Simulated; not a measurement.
# Zn, a composed functional: a self-consistent calculation at fixed positions

Program: an electronic-structure code (development build), plane waves with its own PAW datasets. The cell is a known structure type with other elements put in, then strained and with its atoms displaced. It was generated, and needn't be a real material.

## Input

Lengths are in Å, energies in eV and positions fractional. Keys for the starting density, mixing and convergence are left out.

```yaml
crystal:
  lattice:
    - [-0.004972, 2.037509, 2.041531]
    - [2.025146, 0.000522, 2.036037]
    - [2.031211, 2.03808, -0.005543]
  atoms:
    - { symbol: Zn, position: [0.009011, 0.974669, 0.962189] }
kpoints:
  mp_grid: { grid: [8, 8, 8], shift: [0.0, 0.0, 0.5] }
magnetization:
  spin_polarized: false
scf:
  occupations: { method: methfessel_paxton, width: 0.0151 }
  lower_state_search: "off"
hamiltonian:
  pseudopotentials: { kind: paw }
  xc: { exchange: { b88: 0.82, rpbe: 0.18 }, correlation: pbesol }
basis:
  ecutwfc: 420
```

## Result

- Free energy: -3332.9986 eV per cell, -3332.9986 eV per atom (its zero depends on the PAW datasets)
- Energy extrapolated to zero smearing: -3332.9986 eV per cell
- Valence electrons: 12
- k-points at the start of the run: 256
- Spin: not polarised

Electrons near each atom are the smooth valence density's integral over a sphere (radii in Å: Zn 1.40). The spheres may overlap, only waves up to 11 Å⁻¹ are summed, and the values aren't ionic charges.

| Atom | Electrons |
|---|---|
| Zn 1 | 11.02 |

Long-wave Fourier components of the smooth valence density, as its integral over the cell times exp(-iG·r), in electrons:

| h k l | d, Å | Re | Im |
|---|---|---|---|
| 0 0 1 | 2.356 | 7.02 | 1.70 |
| 1 0 0 | 2.355 | 7.20 | -0.41 |
| 1 1 1 | 2.348 | 6.78 | 2.40 |
| 0 1 0 | 2.347 | 7.11 | 1.14 |
| 1 1 0 | 2.042 | 6.44 | 0.66 |
| 1 0 1 | 2.038 | 6.36 | 1.16 |
| 0 1 1 | 2.031 | 5.94 | 2.49 |
| 1 0 -1 | 1.444 | 4.46 | -1.35 |
| 0 1 -1 | 1.442 | 4.64 | -0.36 |
| 2 1 1 | 1.442 | 4.47 | 1.30 |
| 1 1 2 | 1.439 | 3.89 | 2.54 |
| 1 -1 0 | 1.438 | 4.53 | -0.99 |
| 1 2 1 | 1.436 | 4.07 | 2.22 |
| 1 1 -1 | 1.232 | 3.75 | -0.51 |

This state isn't known to be the ground state.
